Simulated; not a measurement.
# Ga4, a composed functional: a self-consistent calculation at fixed positions

Program: an electronic-structure code (development build), plane waves with its own PAW datasets. The cell is a known structure type with other elements put in, at an estimated volume. It was generated, and needn't be a real material.

## Input

Lengths are in Å, energies in eV and positions fractional. Keys for the starting density, mixing and convergence are left out.

```yaml
crystal:
  lattice:
    - [0.0, 2.881091, 2.881091]
    - [2.881091, 0.0, 2.881091]
    - [2.881091, 2.881091, 0.0]
  atoms:
    - { symbol: Ga, position: [0.0, 0.0, 0.0] }
    - { symbol: Ga, position: [0.5, 0.0, 0.0] }
    - { symbol: Ga, position: [0.0, 0.0, 0.5] }
    - { symbol: Ga, position: [0.0, 0.5, 0.0] }
kpoints:
  mp_grid: { grid: [5, 5, 5], shift: [0.0, 0.0, 0.0] }
magnetization:
  spin_polarized: false
scf:
  occupations: { method: fermi_dirac }
  lower_state_search: "off"
hamiltonian:
  pseudopotentials: { kind: paw }
  xc: { exchange: { pbe: 0.48, rpw86: 0.52 }, correlation: lyp }
basis:
  ecutwfc: 420
```

## Result

- Free energy: -15176.6808 eV per cell, -3794.1702 eV per atom (its zero depends on the PAW datasets)
- Energy extrapolated to zero smearing: -15176.6627 eV per cell
- Valence electrons: 52
- k-points at the start of the run: 10
- Spin: not polarised

Electrons near each atom are the smooth valence density's integral over a sphere (radii in Å: Ga 1.40). The spheres may overlap, only waves up to 11 Å⁻¹ are summed, and the values aren't ionic charges.

| Atom | Electrons |
|---|---|
| Ga 1 | 14.46 |
| Ga 2 | 14.46 |
| Ga 3 | 14.46 |
| Ga 4 | 14.46 |

Long-wave Fourier components of the smooth valence density, as its integral over the cell times exp(-iG·r), in electrons:

| h k l | d, Å | Re | Im |
|---|---|---|---|
| 0 1 0 | 3.327 | 19.3 | 0.00 |
| 1 0 0 | 3.327 | 19.3 | 0.00 |
| 0 0 1 | 3.327 | 19.3 | 0.00 |
| 1 1 1 | 3.327 | -19.3 | 0.00 |
| 1 -1 0 | 2.037 | 0.06 | 0.00 |
| 0 1 -1 | 2.037 | 0.06 | 0.00 |
| 1 0 -1 | 2.037 | 0.06 | 0.00 |
| 1 2 1 | 2.037 | -0.06 | 0.00 |
| 2 1 1 | 2.037 | -0.06 | 0.00 |
| 1 1 2 | 2.037 | -0.06 | 0.00 |
| 0 2 1 | 1.737 | 12.1 | 0.00 |
| 1 2 0 | 1.737 | 12.1 | 0.00 |
| 1 -1 1 | 1.737 | -12.1 | 0.00 |
| 1 -1 -1 | 1.737 | -12.1 | 0.00 |

This state isn't known to be the ground state.
